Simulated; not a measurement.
# NaAs, PBE: a self-consistent calculation at fixed positions

Program: an electronic-structure code (development build), plane waves with its own PAW datasets. The cell is a known structure type with other elements put in, then strained and with its atoms displaced. It was generated, and needn't be a real material.

## Input

Lengths are in Å, energies in eV and positions fractional. Keys for the starting density, mixing and convergence are left out.

```yaml
crystal:
  lattice:
    - [-0.01831, 2.524121, 2.523985]
    - [2.55015, 0.022512, 2.483162]
    - [2.612961, 2.546109, -0.040298]
  atoms:
    - { symbol: Na, position: [0.924023, 0.025114, 0.987033] }
    - { symbol: As, position: [0.443033, 0.512354, 0.511256] }
kpoints:
  mp_grid: { grid: [6, 6, 6], shift: [0.0, 0.0, 0.5] }
magnetization:
  spin_polarized: false
scf:
  occupations: { method: fermi_dirac }
  lower_state_search: "off"
hamiltonian:
  pseudopotentials: { kind: paw }
  xc: pbe
basis:
  ecutwfc: 420
```

## Result

- Free energy: -6340.6985 eV per cell, -3170.3492 eV per atom (its zero depends on the PAW datasets)
- Energy extrapolated to zero smearing: -6340.6735 eV per cell
- Valence electrons: 24
- k-points at the start of the run: 108
- Spin: not polarised

Electrons near each atom are the smooth valence density's integral over a sphere (radii in Å: Na 1.40, As 1.40). The spheres may overlap, only waves up to 11 Å⁻¹ are summed, and the values aren't ionic charges.

| Atom | Electrons |
|---|---|
| Na 1 | 8.93 |
| As 2 | 13.96 |

Long-wave Fourier components of the smooth valence density, as the integral over the cell of the density times exp(-iG·r), in electrons:

| h k l | d, Å | Re | Im |
|---|---|---|---|
| 0 0 1 | 2.987 | -3.36 | 1.25 |
| 1 0 0 | 2.953 | -3.43 | -0.44 |
| 1 1 1 | 2.925 | -3.59 | 0.52 |
| 0 1 0 | 2.891 | -3.30 | -0.27 |
| 0 1 1 | 2.589 | 15.1 | -1.81 |
| 1 0 1 | 2.524 | 13.6 | 5.73 |
| 1 1 0 | 2.523 | 14.3 | 4.36 |
| 1 0 -1 | 1.836 | 10.5 | 4.62 |
| 1 1 2 | 1.823 | 10.8 | 3.18 |
| 1 -1 0 | 1.792 | 9.67 | 5.56 |
| 2 1 1 | 1.785 | 8.42 | 7.12 |
| 0 1 -1 | 1.784 | 11.0 | -1.19 |
| 1 2 1 | 1.779 | 10.9 | 1.99 |
| 0 1 2 | 1.575 | -1.04 | 1.20 |

This state isn't known to be the ground state.
